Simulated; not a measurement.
# Ba2Mg8Si6, r2SCAN: a self-consistent calculation at fixed positions

Program: an electronic-structure code (development build), plane waves with its own PAW datasets. The cell is a slab in vacuum. It was generated, and needn't be a real material.

## Input

Lengths are in Å, energies in eV and positions fractional. Keys for the starting density, mixing and convergence are left out.

```yaml
crystal:
  lattice:
    - [4.59488, 0.0, 0.0]
    - [-0.005376, 4.568523, 0.0]
    - [0.0, 0.0, 26.759563]
  atoms:
    - { symbol: Ba, position: [0.999763, 0.022612, 0.071469] }
    - { symbol: Ba, position: [0.000948, 0.045958, 0.383659] }
    - { symbol: Mg, position: [0.992214, 0.530407, 0.172697] }
    - { symbol: Mg, position: [0.998285, 0.569977, 0.485778] }
    - { symbol: Mg, position: [0.507222, 0.035293, 0.171927] }
    - { symbol: Mg, position: [0.501476, 0.060717, 0.48711] }
    - { symbol: Mg, position: [0.003061, 0.538649, 0.286139] }
    - { symbol: Mg, position: [0.007161, 0.58217, 0.599196] }
    - { symbol: Mg, position: [0.502871, 0.03796, 0.286328] }
    - { symbol: Mg, position: [0.507319, 0.077611, 0.599003] }
    - { symbol: Si, position: [0.002776, 0.029606, 0.228437] }
    - { symbol: Si, position: [0.991254, 0.065445, 0.54178] }
    - { symbol: Si, position: [0.50033, 0.521083, 0.11985] }
    - { symbol: Si, position: [0.49793, 0.548925, 0.431843] }
    - { symbol: Si, position: [0.487376, 0.509647, 0.02683] }
    - { symbol: Si, position: [0.500634, 0.543895, 0.339526] }
kpoints:
  mp_grid: { grid: [4, 4, 1], shift: [0.0, 0.5, 0.0] }
magnetization:
  spin_polarized: false
scf:
  occupations: { method: fermi_dirac }
  lower_state_search: "off"
hamiltonian:
  pseudopotentials: { kind: paw }
  xc: r2scan
basis:
  ecutwfc: 500
```

## Result

- Free energy: -31176.2342 eV per cell, -1948.5146 eV per atom (its zero depends on the PAW datasets)
- Energy extrapolated to zero smearing: -31176.1606 eV per cell
- Valence electrons: 124
- k-points at the start of the run: 8
- Spin: not polarised

Electrons near each atom are the smooth valence density's integral over a sphere (radii in Å: Ba 1.40, Mg 1.40, Si 1.40). The spheres may overlap, only waves up to 11 Å⁻¹ are summed, and the values aren't ionic charges.

| Atom | Electrons |
|---|---|
| Ba 1 | 7.38 |
| Ba 2 | 7.41 |
| Mg 3 | 9.02 |
| Mg 4 | 9.00 |
| Mg 5 | 9.02 |
| Mg 6 | 9.00 |
| Mg 7 | 9.01 |
| Mg 8 | 8.79 |
| Mg 9 | 9.01 |
| Mg 10 | 8.79 |
| Si 11 | 3.36 |
| Si 12 | 3.36 |
| Si 13 | 3.37 |
| Si 14 | 3.34 |
| Si 15 | 2.92 |
| Si 16 | 3.37 |

Long-wave Fourier components of the smooth valence density, as the integral over the cell of the density times exp(-iG·r), in electrons:

| h k l | d, Å | Re | Im |
|---|---|---|---|
| 0 0 1 | 26.760 | -31.7 | -49.1 |
| 0 0 2 | 13.380 | 8.15 | -22.3 |
| 0 0 3 | 8.920 | -13.2 | 12.0 |
| 0 0 4 | 6.690 | -1.07 | -11.1 |
| 0 0 5 | 5.352 | -0.28 | -2.12 |
| 1 0 0 | 4.595 | 7.07 | 0.82 |
| 0 1 0 | 4.569 | 6.97 | -1.63 |
| 1 0 1 | 4.529 | -1.12 | -3.43 |
| 1 0 -1 | 4.529 | -2.25 | 3.31 |
| 0 1 1 | 4.503 | -2.63 | -3.09 |
| 0 1 -1 | 4.503 | -0.93 | 3.04 |
| 0 0 6 | 4.460 | 5.73 | 19.0 |
| 1 0 2 | 4.346 | 1.71 | -1.37 |
| 1 0 -2 | 4.346 | 0.36 | 0.80 |

This state isn't known to be the ground state.
